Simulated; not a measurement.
# O6V4, r2SCAN +U: a self-consistent calculation at fixed positions

Program: an electronic-structure code (development build), plane waves with its own PAW datasets. The cell is strained, with displaced atoms. It was generated, and needn't be a real material.

## Input

Lengths are in Å, energies in eV and positions fractional. Keys for the starting density, mixing and convergence are left out.

```yaml
crystal:
  lattice:
    - [4.21823981, 2.46060254, -0.00564848]
    - [4.21625497, -2.45718998, -0.0078804]
    - [5.47154858, 0.00013733, -4.58995373]
  atoms:
    - { symbol: O, position: [0.16106011, 0.48864829, 0.26039234] }
    - { symbol: O, position: [0.49948505, 0.79367945, 0.26558951] }
    - { symbol: O, position: [0.81075831, 0.49010498, 0.75809582] }
    - { symbol: O, position: [0.51628204, 0.17954039, 0.74711928] }
    - { symbol: O, position: [0.17178516, 0.81896026, 0.74802838] }
    - { symbol: O, position: [0.81549309, 0.18883537, 0.24576678] }
    - { symbol: V, position: [0.79291923, 0.77100858, 0.93985439] }
    - { symbol: V, position: [0.23444001, 0.24092823, 0.54068129] }
    - { symbol: V, position: [0.22371238, 0.22283255, 0.03989158] }
    - { symbol: V, position: [0.77013237, 0.78756391, 0.45994914] }
kpoints:
  mp_grid: { grid: [5, 5, 4], shift: [0.5, 0.0, 0.5] }
magnetization:
  spin_polarized: false
scf:
  occupations: { method: cold, width: 0.0469 }
  lower_state_search: "off"
hamiltonian:
  pseudopotentials: { kind: paw }
  xc: r2scan
  hubbard:
    projectors: all-electron-ortho-atomic
    sites: [{ species: V, l: d, u_eff: 4.37 }]
basis:
  ecutwfc: 500
```

## Result

- Free energy: -15055.8104 eV per cell, -1505.5810 eV per atom (its zero depends on the PAW datasets)
- Energy extrapolated to zero smearing: -15055.8104 eV per cell
- Valence electrons: 88
- k-points at the start of the run: 50
- Spin: not polarised

Electrons near each atom are the smooth valence density's integral over a sphere (radii in Å: O 0.95, V 1.40). The spheres may overlap, only waves up to 11 Å⁻¹ are summed, and the values aren't ionic charges.

| Atom | Electrons |
|---|---|
| O 1 | 5.81 |
| O 2 | 5.76 |
| O 3 | 5.86 |
| O 4 | 5.88 |
| O 5 | 6.60 |
| O 6 | 6.54 |
| V 7 | 15.15 |
| V 8 | 14.45 |
| V 9 | 14.85 |
| V 10 | 14.92 |

Eigenvalues of the Hubbard occupation matrices (for one spin):

- V 7 3d: 0.13 0.22 0.25 0.38 0.84
- V 8 3d: 0.13 0.23 0.27 0.32 0.84
- V 9 3d: 0.12 0.24 0.28 0.32 0.83
- V 10 3d: 0.12 0.25 0.26 0.34 0.84

Long-wave Fourier components of the smooth valence density, as the integral over the cell of the density times exp(-iG·r), in electrons:

| h k l | d, Å | Re | Im |
|---|---|---|---|
| 0 0 1 | 4.581 | -1.02 | 1.25 |
| 1 1 1 | 4.066 | -0.98 | -1.73 |
| 1 0 1 | 4.041 | 0.71 | 0.28 |
| 0 1 1 | 4.040 | -0.76 | -0.06 |
| 1 0 0 | 3.641 | 5.05 | 0.88 |
| 0 1 0 | 3.637 | 3.06 | -0.58 |
| 1 1 2 | 3.544 | -36.8 | -0.29 |
| 1 1 0 | 2.705 | -27.1 | 1.54 |
| 0 1 2 | 2.652 | -11.2 | -1.09 |
| 1 0 2 | 2.650 | -10.9 | -1.72 |
| 1 -1 0 | 2.459 | 16.5 | 0.04 |
| 2 1 2 | 2.441 | -8.68 | -0.88 |
| 1 2 2 | 2.439 | -9.10 | -0.94 |
| 1 0 -1 | 2.326 | 2.68 | 0.05 |

A later search on this cell and these settings reached a state 2.0 meV per atom lower, so the state above isn't the ground state.
